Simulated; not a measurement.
# Mn2Cl2Cs2, a composed functional: a self-consistent calculation at fixed positions

Program: an electronic-structure code (development build), plane waves with its own PAW datasets. The cell is a known structure type with other elements put in, then strained and with its atoms displaced. It was generated, and needn't be a real material.

## Input

Lengths are in Å, energies in eV and positions fractional. Keys for the starting density, mixing and convergence are left out.

```yaml
crystal:
  lattice:
    - [4.449646, 0.077147, 0.012589]
    - [0.077147, 4.637127, 0.002016]
    - [0.023476, 0.00376, 8.437664]
  atoms:
    - { symbol: Mn, position: [0.002164, 0.995511, 0.00264], spin: 4.5 }
    - { symbol: Mn, position: [0.50118, 0.504782, 0.002645], spin: -4.5 }
    - { symbol: Cl, position: [0.989925, 0.500616, 0.172623] }
    - { symbol: Cl, position: [0.49625, 0.993414, 0.829158] }
    - { symbol: Cs, position: [0.005204, 0.499494, 0.639829] }
    - { symbol: Cs, position: [0.493429, 0.991641, 0.357883] }
kpoints:
  mp_grid: { grid: [2, 2, 1], shift: [0, 0, 0] }
magnetization:
  spin_polarized: true
scf:
  occupations: { method: fermi_dirac }
hamiltonian:
  pseudopotentials: { kind: paw }
  xc: { preset: r2scan0, exx: 0.132 }
basis:
  ecutwfc: 500
```

## Result

The hybrid ran on the mesh above. Its free energy and density were then corrected to a 4×4×2 mesh, by adding the change that an r2SCAN run showed between the two meshes.

- Free energy: -21346.9233 eV per cell, -3557.8205 eV per atom (its zero depends on the PAW datasets)
- Valence electrons: 62
- k-points at the start of the run: 4
- Spin: collinear
- Total spin moment of the cell: about -8.5 μB

Electrons near each atom are the smooth valence density's integral over a sphere (radii in Å: Mn 1.40, Cl 1.28, Cs 1.40). The spheres may overlap, only waves up to 11 Å⁻¹ are summed, and the values aren't ionic charges. The spin moments are the program's own, from other spheres that don't overlap.

| Atom | Electrons | Spin moment, μB |
|---|---|---|
| Mn 1 | 13.82 | -4.35 |
| Mn 2 | 13.83 | -4.34 |
| Cl 3 | 6.26 | -0.04 |
| Cl 4 | 6.25 | -0.03 |
| Cs 5 | 6.70 | 0.03 |
| Cs 6 | 6.71 | 0.02 |

Long-wave Fourier components of the smooth valence density, as its integral over the cell times exp(-iG·r), in electrons:

| h k l | d, Å | Re | Im |
|---|---|---|---|
| 0 0 1 | 8.438 | 24.9 | -0.57 |
| 0 1 0 | 4.635 | 0.00 | 1.25 |
| 1 0 0 | 4.448 | -0.01 | -0.26 |
| 0 0 2 | 4.219 | 16.8 | -0.77 |
| 0 1 1 | 4.064 | 0.16 | 1.78 |
| 0 1 -1 | 4.061 | 0.04 | -0.48 |
| 1 0 1 | 3.944 | 0.22 | -0.96 |
| 1 0 -1 | 3.925 | -0.43 | 1.43 |
| 1 1 0 | 3.265 | 6.78 | -0.97 |
| 1 -1 0 | 3.156 | 6.83 | -0.24 |
| 0 1 2 | 3.121 | -0.28 | 12.6 |
| 0 1 -2 | 3.119 | 0.24 | -11.6 |
| 1 0 2 | 3.069 | 0.29 | -11.9 |
| 1 0 -2 | 3.052 | -0.24 | 11.6 |

This state isn't known to be the ground state.
